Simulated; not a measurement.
# TeNi3O6, PBE +U: a self-consistent calculation at fixed positions

Program: an electronic-structure code (development build), plane waves with its own PAW datasets. The cell is strained, with displaced atoms. It was generated, and needn't be a real material.

## Input

Lengths are in Å, energies in eV and positions fractional. Keys for the starting density, mixing and convergence are left out.

```yaml
crystal:
  lattice:
    - [2.624507, 4.517755, 0.018216]
    - [-2.68722, 4.553962, -0.105644]
    - [-2.555056, 1.484712, 4.565704]
  atoms:
    - { symbol: Te, position: [0.730668, 0.581055, 0.121584] }
    - { symbol: Ni, position: [0.479268, 0.005035, 0.506222] }
    - { symbol: Ni, position: [0.222106, 0.559142, 0.670694] }
    - { symbol: Ni, position: [0.037172, 0.944521, 0.066656] }
    - { symbol: O, position: [0.880621, 0.488236, 0.846524] }
    - { symbol: O, position: [0.624092, 0.073357, 0.829836] }
    - { symbol: O, position: [0.328252, 0.778049, 0.821757] }
    - { symbol: O, position: [0.430946, 0.756854, 0.363714] }
    - { symbol: O, position: [0.784564, 0.107388, 0.327137] }
    - { symbol: O, position: [0.088692, 0.453822, 0.373087] }
kpoints:
  mp_grid: { grid: [4, 5, 4], shift: [0.0, 0.0, 0.5] }
magnetization:
  spin_polarized: true
scf:
  occupations: { method: fermi_dirac, width: 0.0447 }
hamiltonian:
  pseudopotentials: { kind: paw }
  xc: pbe
  hubbard:
    projectors: all-electron-ortho-atomic
    sites: [{ species: Ni, l: d, u_eff: 6.95 }]
total_charge: 1
basis:
  ecutwfc: 420
```

## Result

- Free energy: -27901.2987 eV per cell, -2790.1299 eV per atom (its zero depends on the PAW datasets)
- Energy extrapolated to zero smearing: -27901.2870 eV per cell
- Valence electrons: 105
- k-points at the start of the run: 40
- Spin: collinear
- Total spin moment of the cell: about 5.0 μB

Electrons near each atom are the smooth valence density's integral over a sphere (radii in Å: Te 1.40, Ni 1.38, O 0.95). The spheres may overlap, only waves up to 11 Å⁻¹ are summed, and the values aren't ionic charges. The spin moments are the program's own, from other spheres that don't overlap.

| Atom | Electrons | Spin moment, μB |
|---|---|---|
| Te 1 | 14.64 | 0.01 |
| Ni 2 | 17.67 | 1.59 |
| Ni 3 | 17.23 | 1.70 |
| Ni 4 | 17.20 | 1.69 |
| O 5 | 5.73 | 0.01 |
| O 6 | 5.57 | -0.12 |
| O 7 | 5.64 | -0.09 |
| O 8 | 5.61 | -0.04 |
| O 9 | 5.58 | -0.11 |
| O 10 | 5.69 | 0.04 |

Long-wave Fourier components of the smooth valence density, as its integral over the cell times exp(-iG·r), in electrons:

| h k l | d, Å | Re | Im |
|---|---|---|---|
| 0 0 1 | 4.638 | -1.82 | 0.95 |
| 1 0 0 | 4.369 | -0.58 | -6.19 |
| 1 1 0 | 4.336 | -1.56 | 2.12 |
| 0 1 1 | 4.309 | -2.65 | -3.54 |
| 0 1 0 | 3.933 | 5.03 | 18.1 |
| 1 1 1 | 3.767 | 6.01 | -14.8 |
| 1 0 -1 | 3.758 | 6.58 | 22.0 |
| 1 0 1 | 2.807 | 36.5 | 8.19 |
| 1 1 -1 | 2.785 | 34.7 | -6.55 |
| 0 1 2 | 2.711 | 33.0 | 5.59 |
| 1 -1 -1 | 2.653 | 36.1 | -2.39 |
| 1 2 1 | 2.642 | 34.2 | -0.91 |
| 2 1 0 | 2.612 | 32.0 | -0.95 |
| 0 1 -1 | 2.437 | 0.94 | 13.8 |

This state isn't known to be the ground state.
